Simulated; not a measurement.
# H4Zr2F, a composed functional: a self-consistent calculation at fixed positions

Program: an electronic-structure code (development build), plane waves with its own PAW datasets. The cell is a crystal's, with a point defect. It was generated, and needn't be a real material.

## Input

Lengths are in Å, energies in eV and positions fractional. Keys for the starting density, mixing and convergence are left out.

```yaml
crystal:
  lattice:
    - [-0.004941, 3.726747, 4.758959]
    - [1.869024, -1.890431, 2.398733]
    - [1.868886, 1.887891, -2.400614]
  atoms:
    - { symbol: H, position: [0.378138, 0.8225, 0.124591] }
    - { symbol: H, position: [0.88373, 0.368678, 0.599434] }
    - { symbol: H, position: [0.117937, 0.643863, 0.4195] }
    - { symbol: H, position: [0.640164, 0.059787, 0.897239] }
    - { symbol: Zr, position: [0.026801, 0.987368, 0.967747] }
    - { symbol: Zr, position: [0.519215, 0.484161, 0.420525] }
    - { symbol: F, position: [0.237468, 0.343805, 0.796397] }
kpoints:
  mp_grid: { grid: [3, 6, 6], shift: [0.5, 0.0, 0.5] }
magnetization:
  spin_polarized: false
scf:
  occupations: { method: fermi_dirac, width: 0.1303 }
  lower_state_search: "off"
hamiltonian:
  pseudopotentials: { kind: paw }
  xc:
    exchange: { pbe: { weight: 1.0, kappa: 0.647, mu: 0.2312 } }
    correlation: lda
total_charge: 1
basis:
  ecutwfc: 420
```

## Result

- Free energy: -9361.4709 eV per cell, -1337.3530 eV per atom (its zero depends on the PAW datasets)
- Energy extrapolated to zero smearing: -9361.4017 eV per cell
- Valence electrons: 34
- k-points at the start of the run: 54
- Spin: not polarised

Electrons near each atom are the smooth valence density's integral over a sphere (radii in Å: H 0.66, Zr 1.40, F 0.96). The spheres may overlap, only waves up to 11 Å⁻¹ are summed, and the values aren't ionic charges.

| Atom | Electrons |
|---|---|
| H 1 | 0.73 |
| H 2 | 0.69 |
| H 3 | 0.73 |
| H 4 | 0.71 |
| Zr 5 | 9.70 |
| Zr 6 | 9.70 |
| F 7 | 6.74 |

Long-wave Fourier components of the smooth valence density, as its integral over the cell times exp(-iG·r), in electrons:

| h k l | d, Å | Re | Im |
|---|---|---|---|
| 1 0 0 | 5.872 | 0.55 | -6.84 |
| 0 1 0 | 3.163 | -3.00 | -4.23 |
| 0 0 1 | 3.162 | 2.04 | 3.54 |
| 0 1 -1 | 2.967 | 6.15 | -1.31 |
| 1 0 -1 | 2.946 | 4.41 | -7.39 |
| 1 1 -1 | 2.944 | 1.77 | 6.75 |
| 1 1 0 | 2.943 | 6.71 | 2.00 |
| 2 0 0 | 2.936 | 5.57 | -4.10 |
| 1 -1 0 | 2.650 | 11.1 | 1.25 |
| 1 0 1 | 2.646 | 11.9 | 1.30 |
| 1 -1 1 | 2.426 | -1.47 | 3.56 |
| 2 1 -1 | 2.389 | 9.64 | -5.65 |
| 2 0 -1 | 2.303 | -1.87 | 4.84 |
| 2 1 0 | 2.300 | 1.79 | 3.47 |

This state isn't known to be the ground state.
